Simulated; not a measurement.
# In2Ga2C4, PBE: a self-consistent calculation at fixed positions

Program: an electronic-structure code (development build), plane waves with its own PAW datasets. The cell is a known structure type with other elements put in, then strained and with its atoms displaced. It was generated, and needn't be a real material.

## Input

Lengths are in Å, energies in eV and positions fractional. Keys for the starting density, mixing and convergence are left out.

```yaml
crystal:
  lattice:
    - [-0.023598, -0.0024, 5.215268]
    - [3.262179, -3.260963, 2.594333]
    - [3.291289, 3.266475, -2.623948]
  atoms:
    - { symbol: In, position: [0.241159, 0.006656, 0.997713] }
    - { symbol: In, position: [0.750903, 0.99017, 0.997917] }
    - { symbol: Ga, position: [0.742896, 0.516407, 0.498385] }
    - { symbol: Ga, position: [0.263136, 0.49352, 0.515055] }
    - { symbol: C, position: [0.665635, 0.498526, 0.823431] }
    - { symbol: C, position: [0.161531, 0.188893, 0.499018] }
    - { symbol: C, position: [0.333897, 0.508805, 0.1816] }
    - { symbol: C, position: [0.836097, 0.822721, 0.499503] }
kpoints:
  mp_grid: { grid: [5, 4, 4], shift: [0.5, 0.0, 0.0] }
magnetization:
  spin_polarized: false
scf:
  occupations: { method: fermi_dirac }
  lower_state_search: "off"
hamiltonian:
  pseudopotentials: { kind: paw }
  xc: pbe
basis:
  ecutwfc: 420
```

## Result

- Free energy: -19749.8902 eV per cell, -2468.7363 eV per atom (its zero depends on the PAW datasets)
- Energy extrapolated to zero smearing: -19749.7982 eV per cell
- Valence electrons: 68
- k-points at the start of the run: 42
- Spin: not polarised

Electrons near each atom are the smooth valence density's integral over a sphere (radii in Å: In 1.40, Ga 1.40, C 1.06). The spheres may overlap, only waves up to 11 Å⁻¹ are summed, and the values aren't ionic charges.

| Atom | Electrons |
|---|---|
| In 1 | 11.42 |
| In 2 | 11.42 |
| Ga 3 | 13.05 |
| Ga 4 | 13.08 |
| C 5 | 3.55 |
| C 6 | 3.55 |
| C 7 | 3.51 |
| C 8 | 3.55 |

Long-wave Fourier components of the smooth valence density, as its integral over the cell times exp(-iG·r), in electrons:

| h k l | d, Å | Re | Im |
|---|---|---|---|
| 0 0 1 | 4.628 | -5.42 | 1.12 |
| 0 1 0 | 4.620 | -5.58 | 0.92 |
| 1 0 -1 | 4.099 | 1.04 | 0.07 |
| 1 1 -1 | 4.076 | 1.04 | -0.12 |
| 1 0 0 | 4.072 | -0.63 | 0.07 |
| 1 1 0 | 4.063 | -0.77 | 0.02 |
| 0 1 1 | 3.277 | 30.8 | -0.87 |
| 0 1 -1 | 3.263 | 30.4 | 0.26 |
| 2 1 -1 | 2.608 | -22.1 | -0.27 |
| 1 0 -2 | 2.564 | 6.79 | 0.16 |
| 1 -1 -1 | 2.560 | -6.32 | -0.32 |
| 1 1 -2 | 2.555 | -8.04 | -0.02 |
| 1 -1 0 | 2.550 | 8.82 | 0.24 |
| 1 1 1 | 2.545 | 4.83 | -0.13 |

This state isn't known to be the ground state.
